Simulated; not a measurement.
# Zr2Rh, r2SCAN: a self-consistent calculation at fixed positions

Program: an electronic-structure code (development build), plane waves with its own PAW datasets. The cell is a known structure type with other elements put in, at an estimated volume. It was generated, and needn't be a real material.

## Input

Lengths are in Å, energies in eV and positions fractional. Keys for the starting density, mixing and convergence are left out.

```yaml
crystal:
  lattice:
    - [0.0, 3.155423, 0.0]
    - [3.155423, 0.0, 0.0]
    - [1.577711, 1.577711, -5.545135]
  atoms:
    - { symbol: Zr, position: [0.34, 0.34, 0.32] }
    - { symbol: Zr, position: [0.66, 0.66, 0.68] }
    - { symbol: Rh, position: [0.0, 0.0, 0.0] }
kpoints:
  mp_grid: { grid: [6, 6, 3], shift: [0.5, 0.5, 0.5] }
magnetization:
  spin_polarized: false
scf:
  occupations: { method: fermi_dirac }
  lower_state_search: "off"
hamiltonian:
  pseudopotentials: { kind: paw }
  xc: r2scan
basis:
  ecutwfc: 500
```

## Result

- Free energy: -14806.9539 eV per cell, -4935.6513 eV per atom (its zero depends on the PAW datasets)
- Energy extrapolated to zero smearing: -14806.9288 eV per cell
- Valence electrons: 41
- k-points at the start of the run: 33
- Spin: not polarised

Electrons near each atom are the smooth valence density's integral over a sphere (radii in Å: Zr 1.40, Rh 1.40). The spheres may overlap, only waves up to 11 Å⁻¹ are summed, and the values aren't ionic charges.

| Atom | Electrons |
|---|---|
| Zr 1 | 10.19 |
| Zr 2 | 10.19 |
| Rh 3 | 16.36 |

Long-wave Fourier components of the smooth valence density, as the integral over the cell of the density times exp(-iG·r), in electrons:

| h k l | d, Å | Re | Im |
|---|---|---|---|
| 0 0 1 | 5.545 | 6.60 | 0.00 |
| 0 1 0 | 3.035 | 4.43 | 0.00 |
| 0 1 1 | 3.035 | 4.43 | 0.00 |
| 1 0 0 | 3.035 | 4.43 | 0.00 |
| 1 0 1 | 3.035 | 4.43 | 0.00 |
| 0 0 2 | 2.773 | 3.27 | 0.00 |
| 0 1 2 | 2.400 | 17.1 | 0.00 |
| 0 1 -1 | 2.400 | 17.1 | 0.00 |
| 1 0 -1 | 2.400 | 17.1 | 0.00 |
| 1 0 2 | 2.400 | 17.1 | 0.00 |
| 1 1 1 | 2.231 | 15.4 | 0.00 |
| 1 -1 0 | 2.231 | 15.4 | 0.00 |
| 1 1 0 | 2.070 | 4.19 | 0.00 |
| 1 1 2 | 2.070 | 4.19 | 0.00 |

This state isn't known to be the ground state.
